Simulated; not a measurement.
# Mn2V2Eu2, RPBE with spin-orbit coupling: a self-consistent calculation at fixed positions

Program: an electronic-structure code (development build), plane waves with its own PAW datasets. The cell is a known structure type with other elements put in, at an estimated volume. It was generated, and needn't be a real material.

## Input

Lengths are in Å, energies in eV and positions fractional. Keys for the starting density, mixing and convergence are left out.

```yaml
crystal:
  lattice:
    - [4.080108, 0.0, 0.0]
    - [0.0, 4.080108, 0.0]
    - [0.0, 0.0, 7.106755]
  atoms:
    - { symbol: Mn, position: [0.0, 0.5, 0.351] }
    - { symbol: Mn, position: [0.5, 0.0, 0.649] }
    - { symbol: V, position: [0.0, 0.0, 0.0] }
    - { symbol: V, position: [0.5, 0.5, 0.0] }
    - { symbol: Eu, position: [0.0, 0.5, 0.727] }
    - { symbol: Eu, position: [0.5, 0.0, 0.273] }
kpoints:
  mp_grid: { grid: [5, 5, 3], shift: [0.5, 0.5, 0.5] }
magnetization:
  noncollinear: true
  spin_orbit: true
scf:
  occupations: { method: fermi_dirac, width: 0.1028 }
hamiltonian:
  pseudopotentials: { kind: paw_fr }
  xc: rpbe
basis:
  ecutwfc: 420
```

## Result

- Free energy: -31196.7940 eV per cell, -5199.4657 eV per atom (its zero depends on the PAW datasets)
- Energy extrapolated to zero smearing: -31196.3429 eV per cell
- Valence electrons: 90
- k-points at the start of the run: 12
- Spin: spinor wavefunctions, with every site's spin moment under 0.01 μB

Electrons near each atom are the smooth valence density's integral over a sphere (radii in Å: Mn 1.40, V 1.40, Eu 1.40). The spheres may overlap, only waves up to 11 Å⁻¹ are summed, and the values aren't ionic charges.

| Atom | Electrons |
|---|---|
| Mn 1 | 14.21 |
| Mn 2 | 14.21 |
| V 3 | 12.06 |
| V 4 | 12.06 |
| Eu 5 | 15.06 |
| Eu 6 | 15.06 |

Long-wave Fourier components of the smooth valence density, as its integral over the cell times exp(-iG·r), in electrons:

| h k l | d, Å | Re | Im |
|---|---|---|---|
| 0 0 1 | 7.107 | 2.87 | 0.00 |
| 0 0 2 | 3.553 | -9.38 | 0.00 |
| 0 1 1 | 3.538 | 0.00 | -3.40 |
| 0 1 -1 | 3.538 | 0.00 | 3.40 |
| 1 0 1 | 3.538 | 0.00 | 3.40 |
| 1 0 -1 | 3.538 | 0.00 | -3.40 |
| 1 1 0 | 2.885 | -22.6 | 0.00 |
| 1 -1 0 | 2.885 | -22.6 | 0.00 |
| 0 1 2 | 2.680 | 0.00 | -13.5 |
| 0 1 -2 | 2.680 | 0.00 | 13.5 |
| 1 0 2 | 2.680 | 0.00 | 13.5 |
| 1 0 -2 | 2.680 | 0.00 | -13.5 |
| 1 1 1 | 2.673 | 28.9 | 0.00 |
| 1 1 -1 | 2.673 | 28.9 | 0.00 |

This state isn't known to be the ground state.
